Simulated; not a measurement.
# Sn4O10, PBE: a self-consistent calculation at fixed positions

Program: an electronic-structure code (development build), plane waves with its own PAW datasets. The cell is a known structure type with other elements put in, at an estimated volume. It was generated, and needn't be a real material.

## Input

Lengths are in Å, energies in eV and positions fractional. Keys for the starting density, mixing and convergence are left out.

```yaml
crystal:
  lattice:
    - [0.0, 4.362683, 2.830502]
    - [0.0, -4.362683, 2.830502]
    - [8.770524, 0.0, -2.830502]
  atoms:
    - { symbol: Sn, position: [0.34417, 0.00537, 0.34954] }
    - { symbol: Sn, position: [0.65583, 0.99463, 0.65046] }
    - { symbol: Sn, position: [0.74463, 0.90583, 0.15046] }
    - { symbol: Sn, position: [0.75537, 0.59417, 0.84954] }
    - { symbol: O, position: [0.51308, 0.34308, 0.38796] }
    - { symbol: O, position: [0.95512, 0.12512, 0.61204] }
    - { symbol: O, position: [0.87512, 0.20512, 0.11204] }
    - { symbol: O, position: [0.09308, 0.76308, 0.88796] }
    - { symbol: O, position: [0.45859, 0.81943, 0.22682] }
    - { symbol: O, position: [0.59261, 0.23177, 0.77318] }
    - { symbol: O, position: [0.98177, 0.84261, 0.27318] }
    - { symbol: O, position: [0.56943, 0.70859, 0.72682] }
    - { symbol: O, position: [0.3566, 0.8566, 0.5] }
    - { symbol: O, position: [0.6066, 0.6066, 0.0] }
kpoints:
  mp_grid: { grid: [4, 4, 2], shift: [0.0, 0.0, 0.5] }
magnetization:
  spin_polarized: false
scf:
  occupations: { method: fermi_dirac }
  lower_state_search: "off"
hamiltonian:
  pseudopotentials: { kind: paw }
  xc: pbe
total_charge: 2
basis:
  ecutwfc: 420
```

## Result

- Free energy: -29728.7669 eV per cell, -2123.4833 eV per atom (its zero depends on the PAW datasets)
- Energy extrapolated to zero smearing: -29728.4725 eV per cell
- Valence electrons: 114
- k-points at the start of the run: 10
- Spin: not polarised

Electrons near each atom are the smooth valence density's integral over a sphere (radii in Å: Sn 1.40, O 0.95). The spheres may overlap, only waves up to 11 Å⁻¹ are summed, and the values aren't ionic charges.

| Atom | Electrons |
|---|---|
| Sn 1 | 15.89 |
| Sn 2 | 15.89 |
| Sn 3 | 15.89 |
| Sn 4 | 15.89 |
| O 5 | 5.80 |
| O 6 | 5.80 |
| O 7 | 5.80 |
| O 8 | 5.80 |
| O 9 | 6.06 |
| O 10 | 6.06 |
| O 11 | 6.06 |
| O 12 | 6.06 |
| O 13 | 6.02 |
| O 14 | 6.02 |

Long-wave Fourier components of the smooth valence density, as its integral over the cell times exp(-iG·r), in electrons:

| h k l | d, Å | Re | Im |
|---|---|---|---|
| 0 1 0 | 4.584 | 27.0 | 20.4 |
| 0 1 -1 | 4.584 | -20.4 | 27.0 |
| 1 0 0 | 4.584 | -20.4 | 27.0 |
| 1 0 -1 | 4.584 | 27.0 | 20.4 |
| 0 0 2 | 4.385 | -19.1 | 0.00 |
| 1 -1 1 | 3.906 | 12.8 | 0.00 |
| 1 -1 -1 | 3.906 | 12.8 | 0.00 |
| 0 1 1 | 3.686 | -15.3 | -4.75 |
| 0 1 -2 | 3.686 | -4.75 | 15.3 |
| 1 0 1 | 3.686 | -4.75 | 15.3 |
| 1 0 -2 | 3.686 | -15.3 | -4.75 |
| 1 -1 2 | 3.093 | 46.3 | 0.00 |
| 1 -1 -2 | 3.093 | -46.3 | 0.00 |
| 0 1 2 | 2.822 | -13.4 | -22.3 |

This state isn't known to be the ground state.
